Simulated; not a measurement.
# Lu8Zn8, PBE: a self-consistent calculation at fixed positions

Program: an electronic-structure code (development build), plane waves with its own PAW datasets. The cell is strained, with displaced atoms. It was generated, and needn't be a real material.

## Input

Lengths are in Å, energies in eV and positions fractional. Keys for the starting density, mixing and convergence are left out.

```yaml
crystal:
  lattice:
    - [6.957574, 3.539603, 0.110237]
    - [0.042736, 6.993733, 0.115291]
    - [0.052591, 0.115291, 6.8903]
  atoms:
    - { symbol: Lu, position: [0.037099, 0.98239, 0.030889] }
    - { symbol: Lu, position: [0.009153, 0.972066, 0.518773] }
    - { symbol: Lu, position: [0.009308, 0.464243, 0.036279] }
    - { symbol: Lu, position: [0.981249, 0.504393, 0.477428] }
    - { symbol: Lu, position: [0.475483, 0.292062, 0.00767] }
    - { symbol: Lu, position: [0.531329, 0.251823, 0.48673] }
    - { symbol: Lu, position: [0.507783, 0.741919, 0.987726] }
    - { symbol: Lu, position: [0.495486, 0.736005, 0.462099] }
    - { symbol: Zn, position: [0.257103, 0.111835, 0.298378] }
    - { symbol: Zn, position: [0.248261, 0.116075, 0.735681] }
    - { symbol: Zn, position: [0.27596, 0.656163, 0.218887] }
    - { symbol: Zn, position: [0.250778, 0.63552, 0.728724] }
    - { symbol: Zn, position: [0.773261, 0.361656, 0.302677] }
    - { symbol: Zn, position: [0.786114, 0.335319, 0.75914] }
    - { symbol: Zn, position: [0.726623, 0.906669, 0.264681] }
    - { symbol: Zn, position: [0.732361, 0.915701, 0.723801] }
kpoints:
  mp_grid: { grid: [3, 3, 3], shift: [0.0, 0.5, 0.0] }
magnetization:
  spin_polarized: false
scf:
  occupations: { method: fermi_dirac }
  lower_state_search: "off"
hamiltonian:
  pseudopotentials: { kind: paw }
  xc: pbe
basis:
  ecutwfc: 420
```

## Result

- Free energy: -144414.1638 eV per cell, -9025.8852 eV per atom (its zero depends on the PAW datasets)
- Energy extrapolated to zero smearing: -144413.9828 eV per cell
- Valence electrons: 296
- k-points at the start of the run: 14
- Spin: not polarised

Electrons near each atom are the smooth valence density's integral over a sphere (radii in Å: Lu 1.40, Zn 1.40). The spheres may overlap, only waves up to 11 Å⁻¹ are summed, and the values aren't ionic charges.

| Atom | Electrons |
|---|---|
| Lu 1 | 22.94 |
| Lu 2 | 22.99 |
| Lu 3 | 22.87 |
| Lu 4 | 22.92 |
| Lu 5 | 22.87 |
| Lu 6 | 23.02 |
| Lu 7 | 22.90 |
| Lu 8 | 23.00 |
| Zn 9 | 11.42 |
| Zn 10 | 11.23 |
| Zn 11 | 11.60 |
| Zn 12 | 11.33 |
| Zn 13 | 11.55 |
| Zn 14 | 11.31 |
| Zn 15 | 11.36 |
| Zn 16 | 11.30 |

Long-wave Fourier components of the smooth valence density, as its integral over the cell times exp(-iG·r), in electrons:

| h k l | d, Å | Re | Im |
|---|---|---|---|
| 1 0 0 | 6.935 | -1.08 | -4.27 |
| 0 0 1 | 6.887 | -9.52 | -15.8 |
| 1 1 0 | 6.272 | 14.8 | -9.77 |
| 0 1 0 | 6.213 | -0.02 | -0.52 |
| 1 0 1 | 4.924 | -2.35 | -14.8 |
| 1 0 -1 | 4.851 | -1.53 | -15.3 |
| 1 1 1 | 4.724 | -5.91 | 1.39 |
| 0 1 1 | 4.666 | -4.59 | 5.61 |
| 0 1 -1 | 4.562 | -10.0 | -8.20 |
| 1 1 -1 | 4.556 | 4.35 | -9.02 |
| 2 1 0 | 3.878 | -11.9 | -17.3 |
| 1 -1 0 | 3.835 | -4.42 | 1.10 |
| 1 2 0 | 3.495 | 74.1 | 14.4 |
| 2 0 0 | 3.468 | 72.5 | -4.93 |

This state isn't known to be the ground state.
